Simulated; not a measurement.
# Rb2Cl6Nb2, r2SCAN: a self-consistent calculation at fixed positions

Program: an electronic-structure code (development build), plane waves with its own PAW datasets. The cell is a known structure type with other elements put in, then strained and with its atoms displaced. It was generated, and needn't be a real material.

## Input

Lengths are in Å, energies in eV and positions fractional. Keys for the starting density, mixing and convergence are left out.

```yaml
crystal:
  lattice:
    - [7.294199, -0.000457, -0.001581]
    - [-3.647496, 6.337422, 0.00808]
    - [-0.001342, 0.007144, 6.205969]
  atoms:
    - { symbol: Rb, position: [0.30356, 0.673411, 0.762385] }
    - { symbol: Rb, position: [0.678207, 0.374706, 0.225676] }
    - { symbol: Cl, position: [0.168152, 0.335406, 0.256091] }
    - { symbol: Cl, position: [0.831701, 0.195592, 0.776998] }
    - { symbol: Cl, position: [0.690814, 0.865985, 0.254176] }
    - { symbol: Cl, position: [0.885554, 0.705062, 0.714946] }
    - { symbol: Cl, position: [0.172594, 0.843661, 0.271231] }
    - { symbol: Cl, position: [0.293015, 0.141897, 0.710589] }
    - { symbol: Nb, position: [0.995681, 0.986961, 0.974037] }
    - { symbol: Nb, position: [0.971474, 0.001395, 0.486724] }
kpoints:
  mp_grid: { grid: [3, 3, 3], shift: [0.0, 0.5, 0.5] }
magnetization:
  spin_polarized: false
scf:
  occupations: { method: cold, width: 0.16 }
  lower_state_search: "off"
hamiltonian:
  pseudopotentials: { kind: paw }
  xc: r2scan
basis:
  ecutwfc: 500
```

## Result

- Free energy: -22197.9271 eV per cell, -2219.7927 eV per atom (its zero depends on the PAW datasets)
- Energy extrapolated to zero smearing: -22197.9221 eV per cell
- Valence electrons: 86
- k-points at the start of the run: 14
- Spin: not polarised

Electrons near each atom are the smooth valence density's integral over a sphere (radii in Å: Rb 1.40, Cl 1.28, Nb 1.40). The spheres may overlap, only waves up to 11 Å⁻¹ are summed, and the values aren't ionic charges.

| Atom | Electrons |
|---|---|
| Rb 1 | 7.44 |
| Rb 2 | 7.43 |
| Cl 3 | 6.25 |
| Cl 4 | 6.24 |
| Cl 5 | 6.37 |
| Cl 6 | 6.39 |
| Cl 7 | 6.24 |
| Cl 8 | 6.34 |
| Nb 9 | 11.27 |
| Nb 10 | 11.45 |

Long-wave Fourier components of the smooth valence density, as its integral over the cell times exp(-iG·r), in electrons:

| h k l | d, Å | Re | Im |
|---|---|---|---|
| 0 1 0 | 6.337 | 21.9 | 1.80 |
| 1 -1 0 | 6.322 | 19.3 | -0.62 |
| 1 0 0 | 6.322 | 25.7 | 0.33 |
| 0 0 1 | 6.206 | -1.40 | 0.61 |
| 0 1 1 | 4.439 | -3.57 | 1.22 |
| 1 -1 -1 | 4.432 | -1.77 | 2.40 |
| 1 0 1 | 4.430 | 2.91 | 4.17 |
| 0 1 -1 | 4.429 | 0.51 | -2.86 |
| 1 0 -1 | 4.427 | -4.77 | -2.37 |
| 1 -1 1 | 4.426 | -2.54 | -1.87 |
| 1 -2 0 | 3.656 | 17.1 | 2.09 |
| 1 1 0 | 3.656 | 18.4 | 2.49 |
| 2 -1 0 | 3.647 | 16.7 | 1.67 |
| 0 2 0 | 3.169 | 1.17 | 4.40 |

This state isn't known to be the ground state.
